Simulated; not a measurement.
# Rh2V2, PBEsol: a self-consistent calculation at fixed positions

Program: an electronic-structure code (development build), plane waves with its own PAW datasets. The cell is a known structure type with other elements put in, at an estimated volume. It was generated, and needn't be a real material.

## Input

Lengths are in Å, energies in eV and positions fractional. Keys for the starting density, mixing and convergence are left out.

```yaml
crystal:
  lattice:
    - [3.73134094, 0.0, 0.0]
    - [0.0, 3.73134094, 0.0]
    - [0.0, 0.0, 3.79989601]
  atoms:
    - { symbol: Rh, position: [0.0, 0.0, 0.0] }
    - { symbol: Rh, position: [0.5, 0.5, 0.0] }
    - { symbol: V, position: [0.0, 0.5, 0.5] }
    - { symbol: V, position: [0.5, 0.0, 0.5] }
kpoints:
  mp_grid: { grid: [5, 5, 5], shift: [0.0, 0.0, 0.0] }
magnetization:
  spin_polarized: false
scf:
  occupations: { method: methfessel_paxton, width: 0.0141 }
  lower_state_search: "off"
hamiltonian:
  pseudopotentials: { kind: paw }
  xc: pbesol
basis:
  ecutwfc: 420
```

## Result

- Free energy: -18449.3901 eV per cell, -4612.3475 eV per atom (its zero depends on the PAW datasets)
- Energy extrapolated to zero smearing: -18449.3900 eV per cell
- Valence electrons: 60
- k-points at the start of the run: 18
- Spin: not polarised

Electrons near each atom are the smooth valence density's integral over a sphere (radii in Å: Rh 1.40, V 1.40). The spheres may overlap, only waves up to 11 Å⁻¹ are summed, and the values aren't ionic charges.

| Atom | Electrons |
|---|---|
| Rh 1 | 16.62 |
| Rh 2 | 16.62 |
| V 3 | 12.51 |
| V 4 | 12.51 |

Long-wave Fourier components of the smooth valence density, as its integral over the cell times exp(-iG·r), in electrons:

| h k l | d, Å | Re | Im |
|---|---|---|---|
| 0 0 1 | 3.800 | 5.85 | 0.00 |
| 1 1 0 | 2.639 | 3.96 | 0.00 |
| 1 -1 0 | 2.639 | 3.96 | 0.00 |
| 1 1 1 | 2.167 | 27.2 | 0.00 |
| 1 1 -1 | 2.167 | 27.2 | 0.00 |
| 1 -1 1 | 2.167 | 27.2 | 0.00 |
| 1 -1 -1 | 2.167 | 27.2 | 0.00 |
| 0 0 2 | 1.900 | 22.8 | 0.00 |
| 0 2 0 | 1.866 | 22.1 | 0.00 |
| 2 0 0 | 1.866 | 22.1 | 0.00 |
| 0 2 1 | 1.675 | 0.73 | 0.00 |
| 0 2 -1 | 1.675 | 0.73 | 0.00 |
| 2 0 1 | 1.675 | 0.73 | 0.00 |
| 2 0 -1 | 1.675 | 0.73 | 0.00 |

This state isn't known to be the ground state.
